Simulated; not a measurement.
# O6Ti2Hg2, revPBE0: a self-consistent calculation at fixed positions

Program: an electronic-structure code (development build), plane waves with its own PAW datasets. The cell matches entry 1528887 of the Crystallography Open Database, at 1.048 times its volume per atom.

## Input

Lengths are in Å, energies in eV and positions fractional. Keys for the starting density, mixing and convergence are left out.

```yaml
crystal:
  lattice:
    - [2.731399, 4.73092, 0.0]
    - [-2.731399, 4.73092, 0.0]
    - [-2.731399, 1.57697, 4.606085]
  atoms:
    - { symbol: O, position: [0.665, 0.085, 0.75] }
    - { symbol: O, position: [0.25, 0.915, 0.75] }
    - { symbol: O, position: [0.835, 0.5, 0.75] }
    - { symbol: O, position: [0.75, 0.085, 0.25] }
    - { symbol: O, position: [0.335, 0.915, 0.25] }
    - { symbol: O, position: [0.165, 0.5, 0.25] }
    - { symbol: Ti, position: [0.0, 0.0, 0.0] }
    - { symbol: Ti, position: [0.5, 0.0, 0.5] }
    - { symbol: Hg, position: [0.25, 0.5, 0.75] }
    - { symbol: Hg, position: [0.75, 0.5, 0.25] }
kpoints:
  mp_grid: { grid: [2, 3, 2], shift: [0, 0, 0] }
magnetization:
  spin_polarized: false
scf:
  occupations: { method: fermi_dirac, width: 0.119 }
hamiltonian:
  pseudopotentials: { kind: paw }
  xc: revpbe0
basis:
  ecutwfc: 420
```

## Result

The hybrid ran on the mesh above. Its free energy and density were then corrected to a 4×5×4 mesh, by adding the change that a revPBE run showed between the two meshes.

- Free energy: -36059.7198 eV per cell, -3605.9720 eV per atom (its zero depends on the PAW datasets)
- Valence electrons: 100
- k-points at the start of the run: 8
- Spin: not polarised

Electrons near each atom are the smooth valence density's integral over a sphere (radii in Å: O 0.95, Ti 1.40, Hg 1.40). The spheres may overlap, only waves up to 11 Å⁻¹ are summed, and the values aren't ionic charges.

| Atom | Electrons |
|---|---|
| O 1 | 5.71 |
| O 2 | 5.71 |
| O 3 | 5.71 |
| O 4 | 5.71 |
| O 5 | 5.71 |
| O 6 | 5.71 |
| Ti 7 | 11.44 |
| Ti 8 | 11.44 |
| Hg 9 | 18.41 |
| Hg 10 | 18.41 |

Long-wave Fourier components of the smooth valence density, as its integral over the cell times exp(-iG·r), in electrons:

| h k l | d, Å | Re | Im |
|---|---|---|---|
| 1 0 -1 | 3.904 | -5.49 | 0.00 |
| 0 1 0 | 3.904 | -5.49 | 0.00 |
| 1 1 1 | 3.904 | -5.49 | 0.00 |
| 0 1 2 | 2.790 | 30.5 | 0.00 |
| 1 0 1 | 2.790 | 30.5 | 0.00 |
| 1 1 -1 | 2.790 | 30.5 | 0.00 |
| 1 -1 -1 | 2.731 | 25.6 | 0.00 |
| 2 1 0 | 2.731 | 25.6 | 0.00 |
| 1 2 1 | 2.731 | 25.6 | 0.00 |
| 1 -1 0 | 2.349 | -14.0 | 0.00 |
| 1 -1 -2 | 2.349 | 14.0 | 0.00 |
| 1 2 2 | 2.349 | -14.0 | 0.00 |
| 2 1 1 | 2.349 | 14.0 | 0.00 |
| 2 1 -1 | 2.349 | -14.0 | 0.00 |

This state isn't known to be the ground state.
